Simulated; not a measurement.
# Hg3Ge2S8K2, a composed functional: a self-consistent calculation at fixed positions

Program: an electronic-structure code (development build), plane waves with its own PAW datasets. The cell is strained, with displaced atoms. It was generated, and needn't be a real material.

## Input

Lengths are in Å, energies in eV and positions fractional. Keys for the starting density, mixing and convergence are left out.

```yaml
crystal:
  lattice:
    - [4.865938, 4.236757, 0.000799]
    - [4.86694, -4.237907, 0.000282]
    - [0.791407, -0.000689, -9.760339]
  atoms:
    - { symbol: Hg, position: [0.616212, 0.330315, 0.482965] }
    - { symbol: Hg, position: [0.124428, 0.862727, 0.484479] }
    - { symbol: Hg, position: [0.505696, 0.522333, 0.993131] }
    - { symbol: Ge, position: [0.10474, 0.404483, 0.258541] }
    - { symbol: Ge, position: [0.518738, 0.904065, 0.764075] }
    - { symbol: S, position: [0.182351, 0.292594, 0.461772] }
    - { symbol: S, position: [0.705779, 0.791683, 0.557549] }
    - { symbol: S, position: [0.212395, 0.280224, 0.080656] }
    - { symbol: S, position: [0.739211, 0.775084, 0.91522] }
    - { symbol: S, position: [0.721175, 0.410136, 0.243617] }
    - { symbol: S, position: [0.599783, 0.236268, 0.731335] }
    - { symbol: S, position: [0.120915, 0.749112, 0.258654] }
    - { symbol: S, position: [0.282834, 0.801736, 0.719498] }
    - { symbol: K, position: [0.635596, 0.929495, 0.198376] }
    - { symbol: K, position: [0.040312, 0.356492, 0.75113] }
kpoints:
  mp_grid: { grid: [3, 3, 2], shift: [0.5, 0.5, 0.5] }
magnetization:
  spin_polarized: false
scf:
  occupations: { method: fermi_dirac }
  lower_state_search: "off"
hamiltonian:
  pseudopotentials: { kind: paw }
  xc: { exchange: rpbe, correlation: vwn5 }
basis:
  ecutwfc: 420
```

## Result

- Free energy: -60954.1898 eV per cell, -4063.6127 eV per atom (its zero depends on the PAW datasets)
- Energy extrapolated to zero smearing: -60954.1852 eV per cell
- Valence electrons: 154
- k-points at the start of the run: 9
- Spin: not polarised

Electrons near each atom are the smooth valence density's integral over a sphere (radii in Å: Hg 1.40, Ge 1.40, S 1.32, K 1.40). The spheres may overlap, only waves up to 11 Å⁻¹ are summed, and the values aren't ionic charges.

| Atom | Electrons |
|---|---|
| Hg 1 | 18.54 |
| Hg 2 | 18.56 |
| Hg 3 | 18.50 |
| Ge 4 | 13.53 |
| Ge 5 | 13.90 |
| S 6 | 5.44 |
| S 7 | 5.28 |
| S 8 | 5.53 |
| S 9 | 5.43 |
| S 10 | 5.34 |
| S 11 | 5.39 |
| S 12 | 5.45 |
| S 13 | 5.88 |
| K 14 | 7.84 |
| K 15 | 7.84 |

Long-wave Fourier components of the smooth valence density, as its integral over the cell times exp(-iG·r), in electrons:

| h k l | d, Å | Re | Im |
|---|---|---|---|
| 0 0 1 | 9.760 | -18.5 | -2.03 |
| 0 1 0 | 6.383 | -14.9 | 0.09 |
| 1 0 0 | 6.382 | -19.4 | -2.37 |
| 0 1 1 | 5.477 | -27.2 | 21.5 |
| 1 0 1 | 5.476 | -25.0 | -15.4 |
| 0 1 -1 | 5.216 | -6.30 | -10.0 |
| 1 0 -1 | 5.216 | -12.8 | 23.5 |
| 0 0 2 | 4.880 | 7.34 | 3.87 |
| 1 1 0 | 4.851 | 8.54 | -1.35 |
| 1 1 1 | 4.491 | -6.09 | -9.64 |
| 1 -1 0 | 4.237 | -2.16 | -1.76 |
| 1 1 -1 | 4.210 | -27.9 | -6.97 |
| 0 1 2 | 3.980 | -12.0 | -3.02 |
| 1 0 2 | 3.980 | -12.8 | 4.66 |

This state isn't known to be the ground state.
